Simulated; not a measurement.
# O8V2Yb2, PBE: a self-consistent calculation at fixed positions

Program: an electronic-structure code (development build), plane waves with its own PAW datasets. The cell is disordered. It was generated, and needn't be a real material.

## Input

Lengths are in Å, energies in eV and positions fractional. Keys for the starting density, mixing and convergence are left out.

```yaml
crystal:
  lattice:
    - [5.912889, -0.52212, 0.46043]
    - [0.838003, 5.290279, 0.228114]
    - [-0.251588, 0.785368, 4.98196]
  atoms:
    - { symbol: O, position: [0.690873, 0.628015, 0.81858] }
    - { symbol: O, position: [0.860036, 0.064456, 0.246569] }
    - { symbol: O, position: [0.071496, 0.269278, 0.280979] }
    - { symbol: O, position: [0.178756, 0.699201, 0.652022] }
    - { symbol: O, position: [0.576395, 0.515858, 0.145553] }
    - { symbol: O, position: [0.09304, 0.427927, 0.553537] }
    - { symbol: O, position: [0.808371, 0.69748, 0.153005] }
    - { symbol: O, position: [0.626337, 0.465068, 0.55705] }
    - { symbol: V, position: [0.198288, 0.673992, 0.153463] }
    - { symbol: V, position: [0.491566, 0.89288, 0.469349] }
    - { symbol: Yb, position: [0.893088, 0.040386, 0.750797] }
    - { symbol: Yb, position: [0.379053, 0.21649, 0.909454] }
kpoints:
  mp_grid: { grid: [3, 4, 4], shift: [0.0, 0.0, 0.0] }
magnetization:
  spin_polarized: false
scf:
  occupations: { method: methfessel_paxton, width: 0.277 }
  lower_state_search: "off"
hamiltonian:
  pseudopotentials: { kind: paw }
  xc: pbe
basis:
  ecutwfc: 420
```

## Result

- Free energy: -37935.7286 eV per cell, -3161.3107 eV per atom (its zero depends on the PAW datasets)
- Energy extrapolated to zero smearing: -37935.7950 eV per cell
- Valence electrons: 122
- k-points at the start of the run: 26
- Spin: not polarised

Electrons near each atom are the smooth valence density's integral over a sphere (radii in Å: O 0.95, V 1.40, Yb 1.40). The spheres may overlap, only waves up to 11 Å⁻¹ are summed, and the values aren't ionic charges.

| Atom | Electrons |
|---|---|
| O 1 | 5.39 |
| O 2 | 5.41 |
| O 3 | 5.42 |
| O 4 | 5.47 |
| O 5 | 5.39 |
| O 6 | 5.46 |
| O 7 | 5.39 |
| O 8 | 5.41 |
| V 9 | 11.71 |
| V 10 | 11.70 |
| Yb 11 | 21.99 |
| Yb 12 | 22.04 |

Long-wave Fourier components of the smooth valence density, as its integral over the cell times exp(-iG·r), in electrons:

| h k l | d, Å | Re | Im |
|---|---|---|---|
| 1 0 0 | 5.938 | 0.33 | -2.00 |
| 0 1 0 | 5.253 | 9.35 | -5.18 |
| 0 0 1 | 4.960 | 7.22 | 14.1 |
| 1 1 0 | 4.080 | 2.96 | 11.3 |
| 0 1 1 | 3.999 | 12.3 | 5.41 |
| 1 0 -1 | 3.807 | 0.52 | -8.51 |
| 1 0 1 | 3.806 | -10.9 | -5.85 |
| 1 -1 0 | 3.803 | 14.6 | 7.80 |
| 1 1 1 | 3.403 | -14.0 | 19.6 |
| 0 1 -1 | 3.310 | -14.5 | -24.8 |
| 1 -1 -1 | 3.238 | 14.9 | -35.1 |
| 2 0 0 | 2.969 | 3.00 | 14.2 |
| 1 1 -1 | 2.948 | 5.72 | 10.2 |
| 1 -1 1 | 2.838 | 19.7 | -5.07 |

This state isn't known to be the ground state.
